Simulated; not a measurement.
# Cu2F6, r2SCAN: a self-consistent calculation at fixed positions

Program: an electronic-structure code (development build), plane waves with its own PAW datasets. The cell is a known structure type with other elements put in, at an estimated volume. It was generated, and needn't be a real material.

## Input

Lengths are in Å, energies in eV and positions fractional. Keys for the starting density, mixing and convergence are left out.

```yaml
crystal:
  lattice:
    - [0.0, 3.77603031, 3.77603031]
    - [3.77603031, 0.0, 3.77603031]
    - [3.77603031, 3.77603031, 0.0]
  atoms:
    - { symbol: Cu, position: [0.0, 0.0, 0.0], spin: 2.0 }
    - { symbol: Cu, position: [0.5, 0.5, 0.5], spin: 2.0 }
    - { symbol: F, position: [0.75, 0.25, 0.25] }
    - { symbol: F, position: [0.25, 0.75, 0.75] }
    - { symbol: F, position: [0.25, 0.75, 0.25] }
    - { symbol: F, position: [0.75, 0.25, 0.75] }
    - { symbol: F, position: [0.25, 0.25, 0.75] }
    - { symbol: F, position: [0.75, 0.75, 0.25] }
kpoints:
  mp_grid: { grid: [4, 4, 4], shift: [0.0, 0.0, 0.0] }
magnetization:
  spin_polarized: true
scf:
  occupations: { method: fermi_dirac, width: 0.0248 }
hamiltonian:
  pseudopotentials: { kind: paw }
  xc: r2scan
basis:
  ecutwfc: 500
```

## Result

- Free energy: -18116.4620 eV per cell, -2264.5577 eV per atom (its zero depends on the PAW datasets)
- Energy extrapolated to zero smearing: -18116.4620 eV per cell
- Valence electrons: 80
- k-points at the start of the run: 36 (the crystal's symmetry wasn't imposed)
- Spin: collinear
- Total spin moment of the cell: about 0.0 μB

Electrons near each atom are the smooth valence density's integral over a sphere (radii in Å: Cu 1.40, F 0.96). The spheres may overlap, only waves up to 11 Å⁻¹ are summed, and the values aren't ionic charges. The spin moments are the program's own, from other spheres that don't overlap.

| Atom | Electrons | Spin moment, μB |
|---|---|---|
| Cu 1 | 19.40 | -1.07 |
| Cu 2 | 19.40 | 1.07 |
| F 3 | 6.71 | 0.00 |
| F 4 | 6.71 | 0.00 |
| F 5 | 6.71 | 0.00 |
| F 6 | 6.71 | 0.00 |
| F 7 | 6.71 | 0.00 |
| F 8 | 6.71 | 0.00 |

Long-wave Fourier components of the smooth valence density, as its integral over the cell times exp(-iG·r), in electrons:

| h k l | d, Å | Re | Im |
|---|---|---|---|
| 0 1 1 | 3.776 | 42.7 | 0.00 |
| 1 0 1 | 3.776 | 42.7 | 0.00 |
| 1 1 0 | 3.776 | 42.7 | 0.00 |
| 0 1 -1 | 2.670 | 16.6 | 0.00 |
| 1 0 -1 | 2.670 | 16.6 | 0.00 |
| 1 1 2 | 2.670 | 16.6 | 0.00 |
| 1 2 1 | 2.670 | 16.6 | 0.00 |
| 1 -1 0 | 2.670 | 16.6 | 0.00 |
| 2 1 1 | 2.670 | 16.6 | 0.00 |
| 0 0 2 | 2.180 | -2.08 | 0.00 |
| 0 2 0 | 2.180 | -2.08 | 0.00 |
| 2 0 0 | 2.180 | -2.08 | 0.00 |
| 2 2 2 | 2.180 | -2.08 | 0.00 |
| 0 2 2 | 1.888 | 43.9 | 0.00 |

This state isn't known to be the ground state.
